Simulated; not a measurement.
# Zr4In8, PBE: a self-consistent calculation at fixed positions

Program: an electronic-structure code (development build), plane waves with its own PAW datasets. The cell is a known structure type with other elements put in, then strained and with its atoms displaced. It was generated, and needn't be a real material.

## Input

Lengths are in Å, energies in eV and positions fractional. Keys for the starting density, mixing and convergence are left out.

```yaml
crystal:
  lattice:
    - [7.098977, 0.099898, 0.017739]
    - [0.132596, 9.332259, -0.136483]
    - [0.009622, -0.055776, 3.827136]
  atoms:
    - { symbol: Zr, position: [0.238641, 0.849669, 0.296226] }
    - { symbol: Zr, position: [0.766825, 0.168519, 0.742291] }
    - { symbol: Zr, position: [0.724199, 0.660929, 0.272532] }
    - { symbol: Zr, position: [0.271701, 0.335952, 0.729824] }
    - { symbol: In, position: [0.075774, 0.155714, 0.25661] }
    - { symbol: In, position: [0.908494, 0.853556, 0.746729] }
    - { symbol: In, position: [0.567177, 0.339781, 0.257877] }
    - { symbol: In, position: [0.431521, 0.652193, 0.76164] }
    - { symbol: In, position: [0.117128, 0.526914, 0.250332] }
    - { symbol: In, position: [0.870906, 0.451419, 0.733308] }
    - { symbol: In, position: [0.62535, 0.979365, 0.26615] }
    - { symbol: In, position: [0.38948, 0.041633, 0.748428] }
kpoints:
  mp_grid: { grid: [3, 2, 5], shift: [0.5, 0.5, 0.0] }
magnetization:
  spin_polarized: false
scf:
  occupations: { method: fermi_dirac }
  lower_state_search: "off"
hamiltonian:
  pseudopotentials: { kind: paw }
  xc: pbe
basis:
  ecutwfc: 420
```

## Result

- Free energy: -61513.7312 eV per cell, -5126.1443 eV per atom (its zero depends on the PAW datasets)
- Energy extrapolated to zero smearing: -61513.5510 eV per cell
- Valence electrons: 152
- k-points at the start of the run: 15
- Spin: not polarised

Electrons near each atom are the smooth valence density's integral over a sphere (radii in Å: Zr 1.40, In 1.40). The spheres may overlap, only waves up to 11 Å⁻¹ are summed, and the values aren't ionic charges.

| Atom | Electrons |
|---|---|
| Zr 1 | 10.08 |
| Zr 2 | 10.27 |
| Zr 3 | 10.13 |
| Zr 4 | 10.22 |
| In 5 | 11.66 |
| In 6 | 11.63 |
| In 7 | 11.72 |
| In 8 | 11.66 |
| In 9 | 11.75 |
| In 10 | 11.80 |
| In 11 | 11.88 |
| In 12 | 11.89 |

Long-wave Fourier components of the smooth valence density, as its integral over the cell times exp(-iG·r), in electrons:

| h k l | d, Å | Re | Im |
|---|---|---|---|
| 0 1 0 | 9.326 | 1.21 | -4.73 |
| 1 0 0 | 7.097 | -2.86 | 2.27 |
| 1 1 0 | 5.726 | -7.23 | -0.11 |
| 1 -1 0 | 5.572 | -5.84 | 1.27 |
| 0 2 0 | 4.663 | 6.82 | 0.64 |
| 1 2 0 | 3.949 | 2.20 | 2.86 |
| 1 -2 0 | 3.847 | -0.14 | -3.92 |
| 0 0 1 | 3.826 | -6.90 | 0.43 |
| 0 1 -1 | 3.577 | -3.42 | -0.02 |
| 2 0 0 | 3.548 | -5.49 | 0.99 |
| 0 1 1 | 3.504 | 1.49 | -0.38 |
| 1 0 1 | 3.376 | -2.30 | -1.00 |
| 1 0 -1 | 3.360 | 1.34 | 0.92 |
| 2 1 0 | 3.348 | -10.4 | -0.37 |

This state isn't known to be the ground state.
